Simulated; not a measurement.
# HGeSrGa, a composed functional: a self-consistent calculation at fixed positions

Program: an electronic-structure code (development build), plane waves with its own PAW datasets. The cell matches entry 4124021 of the Crystallography Open Database, at 0.991 times its volume per atom.

## Input

Lengths are in Å, energies in eV and positions fractional. Keys for the starting density, mixing and convergence are left out.

```yaml
crystal:
  lattice:
    - [2.118584, 3.669495, 0.0]
    - [-2.118584, 3.669495, 0.0]
    - [0.0, 0.0, 5.005307]
  atoms:
    - { symbol: H, position: [0.6667, 0.6666, 0.9067] }
    - { symbol: Ge, position: [0.3333, 0.3334, 0.4352] }
    - { symbol: Sr, position: [0.0, 0.0, 0.0] }
    - { symbol: Ga, position: [0.6667, 0.6666, 0.5567] }
kpoints:
  mp_grid: { grid: [3, 3, 2], shift: [0, 0, 0] }
magnetization:
  spin_polarized: false
scf:
  occupations: { method: fermi_dirac }
hamiltonian:
  pseudopotentials: { kind: paw }
  xc: { preset: r2scan0, exx: 0.165 }
basis:
  ecutwfc: 500
```

## Result

The hybrid ran on the mesh above. Its free energy and density were then corrected to a 5×5×4 mesh, by adding the change that an r2SCAN run showed between the two meshes.

- Free energy: -11665.0238 eV per cell, -2916.2560 eV per atom (its zero depends on the PAW datasets)
- Valence electrons: 38
- k-points at the start of the run: 8
- Spin: not polarised

Electrons near each atom are the smooth valence density's integral over a sphere (radii in Å: H 0.66, Ge 1.40, Sr 1.40, Ga 1.40). The spheres may overlap, only waves up to 11 Å⁻¹ are summed, and the values aren't ionic charges.

| Atom | Electrons |
|---|---|
| H 1 | 0.70 |
| Ge 2 | 13.10 |
| Sr 3 | 8.02 |
| Ga 4 | 12.22 |

Long-wave Fourier components of the smooth valence density, as its integral over the cell times exp(-iG·r), in electrons:

| h k l | d, Å | Re | Im |
|---|---|---|---|
| 0 0 1 | 5.005 | -13.7 | -0.41 |
| 0 1 0 | 3.670 | -5.23 | -0.02 |
| 1 1 0 | 3.670 | -5.22 | 0.02 |
| 1 0 0 | 3.670 | -5.22 | -0.02 |
| 0 1 1 | 2.959 | 6.46 | 1.01 |
| 0 1 -1 | 2.959 | 19.3 | 0.70 |
| 1 1 1 | 2.959 | 19.3 | -0.70 |
| 1 1 -1 | 2.959 | 6.44 | -1.01 |
| 1 0 1 | 2.959 | 6.44 | 1.01 |
| 1 0 -1 | 2.959 | 19.3 | 0.70 |
| 0 0 2 | 2.503 | 15.9 | 1.48 |
| 1 2 0 | 2.119 | 18.0 | 0.00 |
| 1 -1 0 | 2.119 | 18.0 | 0.00 |
| 2 1 0 | 2.119 | 18.0 | 0.00 |

This state isn't known to be the ground state.
